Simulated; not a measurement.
# Y2N2, a composed functional: a self-consistent calculation at fixed positions

Program: an electronic-structure code (development build), plane waves with its own PAW datasets. The cell is disordered. It was generated, and needn't be a real material.

## Input

Lengths are in Å, energies in eV and positions fractional. Keys for the starting density, mixing and convergence are left out.

```yaml
crystal:
  lattice:
    - [3.267919, -0.656593, -0.035528]
    - [-0.529878, 4.200484, 0.335797]
    - [0.630312, 0.724797, 4.536503]
  atoms:
    - { symbol: "Y", position: [0.697056, 0.036164, 0.821946] }
    - { symbol: "Y", position: [0.203061, 0.37545, 0.229475] }
    - { symbol: "N", position: [0.822359, 0.791748, 0.41334] }
    - { symbol: "N", position: [0.421689, 0.910102, 0.326615] }
kpoints:
  mp_grid: { grid: [6, 5, 4], shift: [0.5, 0.5, 0.0] }
magnetization:
  spin_polarized: false
scf:
  occupations: { method: fermi_dirac, width: 0.0143 }
  lower_state_search: "off"
hamiltonian:
  pseudopotentials: { kind: paw }
  xc: { exchange: { rpbe: 0.54, b88: 0.46 }, correlation: lyp }
basis:
  ecutwfc: 420
```

## Result

- Free energy: -8484.0381 eV per cell, -2121.0095 eV per atom (its zero depends on the PAW datasets)
- Energy extrapolated to zero smearing: -8484.0368 eV per cell
- Valence electrons: 32
- k-points at the start of the run: 60
- Spin: not polarised

Electrons near each atom are the smooth valence density's integral over a sphere (radii in Å: Y 1.40, N 1.02). The spheres may overlap, only waves up to 11 Å⁻¹ are summed, and the values aren't ionic charges.

| Atom | Electrons |
|---|---|
| Y 1 | 9.19 |
| Y 2 | 9.31 |
| N 3 | 4.83 |
| N 4 | 4.96 |

Long-wave Fourier components of the smooth valence density, as its integral over the cell times exp(-iG·r), in electrons:

| h k l | d, Å | Re | Im |
|---|---|---|---|
| 0 0 1 | 4.460 | -1.25 | -6.55 |
| 0 1 0 | 3.890 | 6.14 | -0.41 |
| 0 1 1 | 3.399 | 0.31 | 1.13 |
| 1 0 0 | 3.113 | -1.77 | 1.33 |
| 1 -1 0 | 2.989 | -0.33 | 8.58 |
| 1 0 1 | 2.789 | -9.08 | -1.37 |
| 0 1 -1 | 2.615 | -0.96 | -8.43 |
| 1 -1 -1 | 2.521 | -2.24 | 5.18 |
| 1 -1 1 | 2.446 | -1.51 | -0.31 |
| 1 0 -1 | 2.367 | 6.46 | 0.36 |
| 0 0 2 | 2.230 | -5.90 | 5.95 |
| 0 1 2 | 2.195 | -3.48 | 8.46 |
| 1 1 1 | 2.122 | -0.94 | 5.58 |
| 1 1 0 | 2.100 | -5.99 | 4.14 |

This state isn't known to be the ground state.
